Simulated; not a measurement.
# Rb2Li2Cr2O8, PBE: a self-consistent calculation at fixed positions

Program: an electronic-structure code (development build), plane waves with its own PAW datasets. The cell is strained, with displaced atoms. It was generated, and needn't be a real material.

## Input

Lengths are in Å, energies in eV and positions fractional. Keys for the starting density, mixing and convergence are left out.

```yaml
crystal:
  lattice:
    - [2.692884, 4.533966, 0.015998]
    - [-2.811977, 4.602725, 0.127971]
    - [-0.187066, 0.138863, 9.639947]
  atoms:
    - { symbol: Rb, position: [0.993012, 0.007146, 0.998344] }
    - { symbol: Rb, position: [0.998035, 0.004355, 0.497934] }
    - { symbol: Li, position: [0.333384, 0.330285, 0.180673] }
    - { symbol: Li, position: [0.668666, 0.662548, 0.683186] }
    - { symbol: Cr, position: [0.322544, 0.337409, 0.79078] }
    - { symbol: Cr, position: [0.671324, 0.660627, 0.290153] }
    - { symbol: O, position: [0.329544, 0.329447, 0.970737] }
    - { symbol: O, position: [0.665561, 0.668801, 0.464832] }
    - { symbol: O, position: [0.405901, 0.962526, 0.233597] }
    - { symbol: O, position: [0.026102, 0.367164, 0.730786] }
    - { symbol: O, position: [0.638243, 0.403728, 0.237112] }
    - { symbol: O, position: [0.604321, 0.036098, 0.732315] }
    - { symbol: O, position: [0.960926, 0.639201, 0.23208] }
    - { symbol: O, position: [0.362795, 0.599246, 0.732391] }
kpoints:
  mp_grid: { grid: [4, 4, 2], shift: [0.5, 0.5, 0.0] }
magnetization:
  spin_polarized: false
scf:
  occupations: { method: fermi_dirac }
  lower_state_search: "off"
hamiltonian:
  pseudopotentials: { kind: paw }
  xc: pbe
basis:
  ecutwfc: 420
```

## Result

- Free energy: -18247.6409 eV per cell, -1303.4029 eV per atom (its zero depends on the PAW datasets)
- Energy extrapolated to zero smearing: -18247.6409 eV per cell
- Valence electrons: 100
- k-points at the start of the run: 16
- Spin: not polarised

Electrons near each atom are the smooth valence density's integral over a sphere (radii in Å: Rb 1.40, Li 1.40, Cr 1.40, O 0.95). The spheres may overlap, only waves up to 11 Å⁻¹ are summed, and the values aren't ionic charges.

| Atom | Electrons |
|---|---|
| Rb 1 | 7.45 |
| Rb 2 | 7.44 |
| Li 3 | 3.62 |
| Li 4 | 3.74 |
| Cr 5 | 16.63 |
| Cr 6 | 17.32 |
| O 7 | 5.62 |
| O 8 | 5.66 |
| O 9 | 5.72 |
| O 10 | 5.75 |
| O 11 | 5.78 |
| O 12 | 5.62 |
| O 13 | 5.79 |
| O 14 | 5.75 |

Long-wave Fourier components of the smooth valence density, as the integral over the cell of the density times exp(-iG·r), in electrons:

| h k l | d, Å | Re | Im |
|---|---|---|---|
| 0 0 1 | 9.631 | -0.14 | -0.28 |
| 0 0 2 | 4.816 | -32.3 | 5.33 |
| 0 1 0 | 4.764 | -12.3 | -0.34 |
| 1 0 0 | 4.661 | -10.8 | 0.85 |
| 1 1 0 | 4.566 | -12.4 | -0.66 |
| 0 1 1 | 4.356 | 21.1 | -14.9 |
| 1 0 -1 | 4.226 | -20.9 | -15.7 |
| 0 1 -1 | 4.189 | -20.4 | -14.8 |
| 1 1 1 | 4.173 | -21.1 | 14.8 |
| 1 0 1 | 4.166 | 21.2 | -14.1 |
| 1 1 -1 | 4.080 | 19.9 | 14.6 |
| 0 1 2 | 3.473 | 20.6 | -4.97 |
| 1 0 -2 | 3.380 | 19.1 | 3.34 |
| 1 1 2 | 3.363 | 19.9 | -3.45 |

This state isn't known to be the ground state. Spin polarisation was switched off, and a magnetic state may lie much lower.
